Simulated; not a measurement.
# S2YbNa, PBE: a self-consistent calculation at fixed positions

Program: an electronic-structure code (development build), plane waves with its own PAW datasets. The cell is strained, with displaced atoms. It was generated, and needn't be a real material.

## Input

Lengths are in Å, energies in eV and positions fractional. Keys for the starting density, mixing and convergence are left out.

```yaml
crystal:
  lattice:
    - [3.807033, -0.039509, 0.06449]
    - [-1.937732, 3.386709, -0.008813]
    - [-1.804963, 1.188206, 6.263021]
  atoms:
    - { symbol: S, position: [0.274412, 0.745931, 0.784819] }
    - { symbol: S, position: [0.750561, 0.256919, 0.218277] }
    - { symbol: Yb, position: [0.009219, 0.003534, 0.001981] }
    - { symbol: Na, position: [0.505574, 0.508419, 0.504954] }
kpoints:
  mp_grid: { grid: [6, 5, 3], shift: [0.0, 0.0, 0.5] }
magnetization:
  spin_polarized: false
scf:
  occupations: { method: fermi_dirac }
  lower_state_search: "off"
hamiltonian:
  pseudopotentials: { kind: paw }
  xc: pbe
basis:
  ecutwfc: 420
```

## Result

- Free energy: -17091.6047 eV per cell, -4272.9012 eV per atom (its zero depends on the PAW datasets)
- Energy extrapolated to zero smearing: -17091.5156 eV per cell
- Valence electrons: 45
- k-points at the start of the run: 46
- Spin: not polarised

Electrons near each atom are the smooth valence density's integral over a sphere (radii in Å: S 1.32, Yb 1.40, Na 1.40). The spheres may overlap, only waves up to 11 Å⁻¹ are summed, and the values aren't ionic charges.

| Atom | Electrons |
|---|---|
| S 1 | 5.47 |
| S 2 | 5.47 |
| Yb 3 | 22.22 |
| Na 4 | 8.32 |

Long-wave Fourier components of the smooth valence density, as the integral over the cell of the density times exp(-iG·r), in electrons:

| h k l | d, Å | Re | Im |
|---|---|---|---|
| 0 0 1 | 6.284 | 15.5 | -0.03 |
| 0 1 0 | 3.305 | 10.2 | -0.02 |
| 1 -1 -1 | 3.278 | 9.68 | -0.70 |
| 1 0 0 | 3.255 | 9.76 | -0.71 |
| 0 1 1 | 3.185 | 17.9 | -1.05 |
| 1 -1 0 | 3.173 | 17.8 | -0.07 |
| 0 0 2 | 3.142 | 18.3 | -0.74 |
| 1 0 -1 | 3.065 | 17.8 | -0.40 |
| 1 0 1 | 2.742 | 26.2 | -1.89 |
| 0 1 -1 | 2.720 | 26.1 | -0.28 |
| 1 -1 -2 | 2.697 | 25.8 | 0.13 |
| 1 -1 1 | 2.530 | 7.24 | -0.53 |
| 0 1 2 | 2.530 | 7.05 | 0.06 |
| 1 0 -2 | 2.432 | 6.97 | -0.56 |

This state isn't known to be the ground state.
